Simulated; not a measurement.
# NiO2H2, PBE with spin-orbit coupling: a self-consistent calculation at fixed positions

Program: an electronic-structure code (development build), plane waves with its own PAW datasets. The cell is strained, with displaced atoms. It was generated, and needn't be a real material.

## Input

Lengths are in Å, energies in eV and positions fractional. Keys for the starting density, mixing and convergence are left out.

```yaml
crystal:
  lattice:
    - [3.053709, 0.008856, -0.008097]
    - [-1.519185, 2.635097, 0.002789]
    - [-0.011928, -0.002143, 4.497772]
  atoms:
    - { symbol: Ni, position: [0.947469, 0.982203, 0.010818], spin: 2, spin_axis: [-0.18086, 0.71137, -0.67914] }
    - { symbol: O, position: [0.31873, 0.628117, 0.212585] }
    - { symbol: O, position: [0.656644, 0.318796, 0.798469] }
    - { symbol: H, position: [0.310375, 0.670377, 0.449023] }
    - { symbol: H, position: [0.666416, 0.318123, 0.562899] }
kpoints:
  mp_grid: { grid: [7, 7, 4], shift: [0.5, 0.0, 0.0] }
magnetization:
  noncollinear: true
  spin_orbit: true
scf:
  occupations: { method: methfessel_paxton, width: 0.0512 }
hamiltonian:
  pseudopotentials: { kind: paw_fr }
  xc: pbe
basis:
  ecutwfc: 420
```

## Result

- Free energy: -7005.1138 eV per cell, -1401.0228 eV per atom (its zero depends on the PAW datasets)
- Energy extrapolated to zero smearing: -7005.1138 eV per cell
- Valence electrons: 32
- k-points at the start of the run: 196
- Spin: spinor wavefunctions
- Total spin moment of the cell: about (0.0, 2.0, 0.2) μB

Electrons near each atom are the smooth valence density's integral over a sphere (radii in Å: Ni 1.38, O 0.95, H 0.66). The spheres may overlap, only waves up to 11 Å⁻¹ are summed, and the values aren't ionic charges. The spin moments are the program's own, under a smooth weight round each atom that overlaps its neighbours', so an atom can show some of a neighbour's spin and they needn't add up to the total.

| Atom | Electrons | Spin moment (x, y, z), μB |
|---|---|---|
| Ni 1 | 18.22 | 0.02, 1.57, 0.17 |
| O 2 | 5.83 | 0.00, 0.34, 0.04 |
| O 3 | 5.82 | 0.00, 0.33, 0.04 |
| H 4 | 0.83 | 0.00, 0.12, 0.01 |
| H 5 | 0.86 | 0.00, 0.12, 0.01 |

Long-wave Fourier components of the smooth valence density, as its integral over the cell times exp(-iG·r), in electrons:

| h k l | d, Å | Re | Im |
|---|---|---|---|
| 0 0 1 | 4.498 | 17.0 | -1.10 |
| 1 0 0 | 2.650 | 7.65 | 3.78 |
| 0 1 0 | 2.639 | 7.67 | 0.64 |
| 1 -1 0 | 2.637 | 8.20 | 3.04 |
| 1 0 -1 | 2.288 | 16.3 | 5.13 |
| 1 -1 -1 | 2.279 | 4.34 | 3.67 |
| 1 0 1 | 2.278 | 4.36 | 2.71 |
| 0 1 -1 | 2.277 | 4.90 | 0.75 |
| 0 1 1 | 2.276 | 16.7 | 1.12 |
| 1 -1 1 | 2.271 | 17.3 | 1.07 |
| 0 0 2 | 2.249 | 5.77 | -1.17 |
| 1 0 -2 | 1.719 | 11.7 | 4.64 |
| 1 -1 -2 | 1.714 | 8.28 | 3.19 |
| 0 1 -2 | 1.713 | 9.31 | 2.33 |

This state isn't known to be the ground state.
